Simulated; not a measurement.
# Mo2Y2N2, HSE06: a self-consistent calculation at fixed positions

Program: an electronic-structure code (development build), plane waves with its own PAW datasets. The cell is a known structure type with other elements put in, at an estimated volume. It was generated, and needn't be a real material.

## Input

Lengths are in Å, energies in eV and positions fractional. Keys for the starting density, mixing and convergence are left out.

```yaml
crystal:
  lattice:
    - [3.332933, 0.0, 0.0]
    - [0.0, 3.332933, 0.0]
    - [0.0, 0.0, 8.437804]
  atoms:
    - { symbol: Mo, position: [0.0, 0.5, 0.9] }
    - { symbol: Mo, position: [0.5, 0.0, 0.1] }
    - { symbol: "Y", position: [0.0, 0.5, 0.335] }
    - { symbol: "Y", position: [0.5, 0.0, 0.665] }
    - { symbol: "N", position: [0.0, 0.5, 0.617] }
    - { symbol: "N", position: [0.5, 0.0, 0.383] }
kpoints:
  mp_grid: { grid: [3, 3, 1], shift: [0, 0, 0] }
magnetization:
  spin_polarized: false
scf:
  occupations: { method: fermi_dirac }
hamiltonian:
  pseudopotentials: { kind: paw }
  xc: hse06
basis:
  ecutwfc: 420
```

## Result

The hybrid ran on the mesh above. Its free energy and density were then corrected to a 5×5×2 mesh, by adding the change that a PBE run showed between the two meshes.

- Free energy: -18388.6971 eV per cell, -3064.7828 eV per atom (its zero depends on the PAW datasets)
- Valence electrons: 60
- k-points at the start of the run: 3
- Spin: not polarised

Electrons near each atom are the smooth valence density's integral over a sphere (radii in Å: Mo 1.40, Y 1.40, N 1.02). The spheres may overlap, only waves up to 11 Å⁻¹ are summed, and the values aren't ionic charges.

| Atom | Electrons |
|---|---|
| Mo 1 | 12.42 |
| Mo 2 | 12.42 |
| Y 3 | 9.12 |
| Y 4 | 9.12 |
| N 5 | 4.86 |
| N 6 | 4.86 |

Long-wave Fourier components of the smooth valence density, as its integral over the cell times exp(-iG·r), in electrons:

| h k l | d, Å | Re | Im |
|---|---|---|---|
| 0 0 1 | 8.438 | 3.68 | 0.00 |
| 0 0 2 | 4.219 | 0.30 | 0.00 |
| 0 1 1 | 3.100 | 0.00 | -4.56 |
| 0 1 -1 | 3.100 | 0.00 | 4.56 |
| 1 0 1 | 3.100 | 0.00 | 4.56 |
| 1 0 -1 | 3.100 | 0.00 | -4.56 |
| 0 0 3 | 2.813 | 9.40 | 0.00 |
| 0 1 2 | 2.615 | 0.00 | -14.0 |
| 0 1 -2 | 2.615 | 0.00 | 14.0 |
| 1 0 2 | 2.615 | 0.00 | 14.0 |
| 1 0 -2 | 2.615 | 0.00 | -14.0 |
| 1 1 0 | 2.357 | -24.2 | 0.00 |
| 1 -1 0 | 2.357 | -24.2 | 0.00 |
| 1 1 1 | 2.270 | -1.14 | 0.00 |

This state isn't known to be the ground state.
